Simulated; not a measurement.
# Sm2P4Cu2, PBE: a self-consistent calculation at fixed positions

Program: an electronic-structure code (development build), plane waves with its own PAW datasets. The cell matches entry 1536027 of the Crystallography Open Database, at 0.961 times its volume per atom.

## Input

Lengths are in Å, energies in eV and positions fractional. Keys for the starting density, mixing and convergence are left out.

```yaml
crystal:
  lattice:
    - [-1.89417458, 1.89417458, 9.58731603]
    - [1.89417458, -1.89417458, 9.58731603]
    - [1.89417458, 1.89417458, -9.58731603]
  atoms:
    - { symbol: Sm, position: [0.117, 0.117, 0.0], spin: 5.0 }
    - { symbol: Sm, position: [0.883, 0.883, 0.0], spin: -5.0 }
    - { symbol: P, position: [0.342, 0.342, 0.0], spin: 0.0 }
    - { symbol: P, position: [0.658, 0.658, 0.0], spin: 0.0 }
    - { symbol: Cu, position: [0.75, 0.25, 0.5], spin: 1.0 }
    - { symbol: Cu, position: [0.25, 0.75, 0.5], spin: -1.0 }
    - { symbol: P, position: [0.5, 0.0, 0.5], spin: 0.0 }
    - { symbol: P, position: [0.0, 0.5, 0.5], spin: 0.0 }
kpoints:
  mp_grid: { grid: [5, 5, 7], shift: [0.5, 0.5, 0.5] }
magnetization:
  spin_polarized: true
scf:
  occupations: { method: fermi_dirac }
hamiltonian:
  pseudopotentials: { kind: paw }
  xc: pbe
basis:
  ecutwfc: 420
```

## Result

- Free energy: -32767.4163 eV per cell, -4095.9270 eV per atom (its zero depends on the PAW datasets)
- Energy extrapolated to zero smearing: -32767.2154 eV per cell
- Valence electrons: 90
- k-points at the start of the run: 88
- Spin: collinear
- Total spin moment of the cell: about 0.0 μB

Electrons near each atom are the smooth valence density's integral over a sphere (radii in Å: Sm 1.40, P 1.39, Cu 1.40). The spheres may overlap, only waves up to 11 Å⁻¹ are summed, and the values aren't ionic charges. The spin moments are the program's own, from other spheres that don't overlap.

| Atom | Electrons | Spin moment, μB |
|---|---|---|
| Sm 1 | 13.94 | 5.27 |
| Sm 2 | 13.94 | -5.26 |
| P 3 | 4.65 | 0.08 |
| P 4 | 4.65 | -0.08 |
| Cu 5 | 18.60 | 0.00 |
| Cu 6 | 18.60 | 0.00 |
| P 7 | 4.42 | 0.00 |
| P 8 | 4.42 | 0.00 |

Long-wave Fourier components of the smooth valence density, as its integral over the cell times exp(-iG·r), in electrons:

| h k l | d, Å | Re | Im |
|---|---|---|---|
| 1 1 -1 | 9.587 | -28.5 | 0.00 |
| 2 2 -2 | 4.794 | 12.0 | 0.00 |
| 0 1 0 | 3.716 | 12.6 | 0.00 |
| 0 1 -1 | 3.716 | 12.6 | 0.00 |
| 1 0 0 | 3.716 | 12.6 | 0.00 |
| 1 0 -1 | 3.716 | 12.6 | 0.00 |
| 1 2 -2 | 3.259 | -6.93 | 0.00 |
| 1 2 -1 | 3.259 | -6.93 | 0.00 |
| 2 1 -2 | 3.259 | -6.93 | 0.00 |
| 2 1 -1 | 3.259 | -6.93 | 0.00 |
| 3 3 -3 | 3.196 | -27.7 | 0.00 |
| 2 3 -3 | 2.695 | -14.0 | 0.00 |
| 2 3 -2 | 2.695 | -14.0 | 0.00 |
| 3 2 -3 | 2.695 | -14.0 | 0.00 |

This state isn't known to be the ground state. An open f shell has many self-consistent states, and a run often ends in a higher one.
